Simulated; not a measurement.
# F6Cl2, r2SCAN: a self-consistent calculation at fixed positions

Program: an electronic-structure code (development build), plane waves with its own PAW datasets. The cell is a known structure type with other elements put in, at an estimated volume. It was generated, and needn't be a real material.

## Input

Lengths are in Å, energies in eV and positions fractional. Keys for the starting density, mixing and convergence are left out.

```yaml
crystal:
  lattice:
    - [2.579742, 3.545628, 0.0]
    - [2.579742, -3.545628, 0.0]
    - [0.0, 0.0, -6.430183]
  atoms:
    - { symbol: F, position: [0.1177, 0.8823, 0.032] }
    - { symbol: F, position: [0.8823, 0.1177, 0.532] }
    - { symbol: F, position: [0.5642, 0.4358, 0.7832] }
    - { symbol: F, position: [0.4358, 0.5642, 0.2832] }
    - { symbol: F, position: [0.2412, 0.7588, 0.6948] }
    - { symbol: F, position: [0.7588, 0.2412, 0.1948] }
    - { symbol: Cl, position: [0.3415, 0.6585, 0.928] }
    - { symbol: Cl, position: [0.6585, 0.3415, 0.428] }
kpoints:
  mp_grid: { grid: [4, 4, 3], shift: [0.0, 0.0, 0.5] }
magnetization:
  spin_polarized: false
scf:
  occupations: { method: gaussian, width: 0.0274 }
  lower_state_search: "off"
hamiltonian:
  pseudopotentials: { kind: paw }
  xc: r2scan
basis:
  ecutwfc: 500
```

## Result

- Free energy: -7013.4137 eV per cell, -876.6767 eV per atom (its zero depends on the PAW datasets)
- Energy extrapolated to zero smearing: -7013.4137 eV per cell
- Valence electrons: 56
- k-points at the start of the run: 14
- Spin: not polarised

Electrons near each atom are the smooth valence density's integral over a sphere (radii in Å: F 0.96, Cl 1.28). The spheres may overlap, only waves up to 11 Å⁻¹ are summed, and the values aren't ionic charges.

| Atom | Electrons |
|---|---|
| F 1 | 6.68 |
| F 2 | 6.68 |
| F 3 | 6.66 |
| F 4 | 6.66 |
| F 5 | 6.69 |
| F 6 | 6.69 |
| Cl 7 | 6.71 |
| Cl 8 | 6.71 |

Long-wave Fourier components of the smooth valence density, as the integral over the cell of the density times exp(-iG·r), in electrons:

| h k l | d, Å | Re | Im |
|---|---|---|---|
| 0 1 0 | 4.172 | -6.41 | 0.00 |
| 1 0 0 | 4.172 | -6.41 | 0.00 |
| 1 -1 0 | 3.546 | -5.36 | 0.00 |
| 0 1 1 | 3.500 | -7.46 | 8.49 |
| 0 1 -1 | 3.500 | 7.46 | 8.49 |
| 1 0 1 | 3.500 | 7.46 | -8.49 |
| 1 0 -1 | 3.500 | -7.46 | -8.49 |
| 0 0 2 | 3.215 | -4.11 | -1.44 |
| 1 -1 1 | 3.105 | 4.11 | -6.47 |
| 1 -1 -1 | 3.105 | -4.11 | -6.47 |
| 1 1 0 | 2.580 | 33.8 | 0.00 |
| 0 1 2 | 2.547 | 12.7 | -8.85 |
| 0 1 -2 | 2.547 | 12.7 | 8.85 |
| 1 0 2 | 2.547 | 12.7 | -8.85 |

This state isn't known to be the ground state.
